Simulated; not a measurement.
# Al6Zr2, PBE: a self-consistent calculation at fixed positions

Program: an electronic-structure code (development build), plane waves with its own PAW datasets. The cell is strained, with displaced atoms. It was generated, and needn't be a real material.

## Input

Lengths are in Å, energies in eV and positions fractional. Keys for the starting density, mixing and convergence are left out.

```yaml
crystal:
  lattice:
    - [0.016159, 3.908607, -0.02879]
    - [3.916033, 0.016159, -0.006956]
    - [1.981101, 2.024484, -8.553221]
  atoms:
    - { symbol: Al, position: [0.498016, 0.011886, 0.998844] }
    - { symbol: Al, position: [0.998891, 0.484433, 0.014649] }
    - { symbol: Al, position: [0.749976, 0.225675, 0.498316] }
    - { symbol: Al, position: [0.237835, 0.747208, 0.497983] }
    - { symbol: Al, position: [0.374937, 0.358399, 0.260867] }
    - { symbol: Al, position: [0.608306, 0.610645, 0.737711] }
    - { symbol: Zr, position: [0.119577, 0.130072, 0.75687] }
    - { symbol: Zr, position: [0.872868, 0.85855, 0.236105] }
kpoints:
  mp_grid: { grid: [5, 5, 2], shift: [0.5, 0.0, 0.0] }
magnetization:
  spin_polarized: false
scf:
  occupations: { method: fermi_dirac }
  lower_state_search: "off"
hamiltonian:
  pseudopotentials: { kind: paw }
  xc: pbe
basis:
  ecutwfc: 420
```

## Result

- Free energy: -11596.0533 eV per cell, -1449.5067 eV per atom (its zero depends on the PAW datasets)
- Energy extrapolated to zero smearing: -11596.0146 eV per cell
- Valence electrons: 42
- k-points at the start of the run: 26
- Spin: not polarised

Electrons near each atom are the smooth valence density's integral over a sphere (radii in Å: Al 1.40, Zr 1.40). The spheres may overlap, only waves up to 11 Å⁻¹ are summed, and the values aren't ionic charges.

| Atom | Electrons |
|---|---|
| Al 1 | 2.34 |
| Al 2 | 2.35 |
| Al 3 | 2.29 |
| Al 4 | 2.29 |
| Al 5 | 2.36 |
| Al 6 | 2.34 |
| Zr 7 | 10.30 |
| Zr 8 | 10.37 |

Long-wave Fourier components of the smooth valence density, as its integral over the cell times exp(-iG·r), in electrons:

| h k l | d, Å | Re | Im |
|---|---|---|---|
| 0 0 1 | 8.535 | 1.04 | -0.24 |
| 0 0 2 | 4.267 | -13.7 | -0.94 |
| 1 0 1 | 3.822 | 9.91 | 0.30 |
| 0 1 1 | 3.820 | 10.5 | 0.44 |
| 0 1 0 | 3.814 | 8.61 | 0.02 |
| 1 0 0 | 3.798 | 9.29 | 0.18 |
| 1 0 2 | 3.244 | -6.76 | -0.64 |
| 0 1 2 | 3.231 | -5.91 | -0.43 |
| 0 1 -1 | 3.221 | -8.21 | -0.20 |
| 1 0 -1 | 3.200 | -7.43 | 0.12 |
| 0 0 3 | 2.845 | -2.02 | -0.30 |
| 1 1 1 | 2.778 | 9.89 | 0.90 |
| 1 -1 0 | 2.755 | 9.90 | -0.13 |
| 1 1 2 | 2.651 | 1.74 | 0.27 |

This state isn't known to be the ground state.
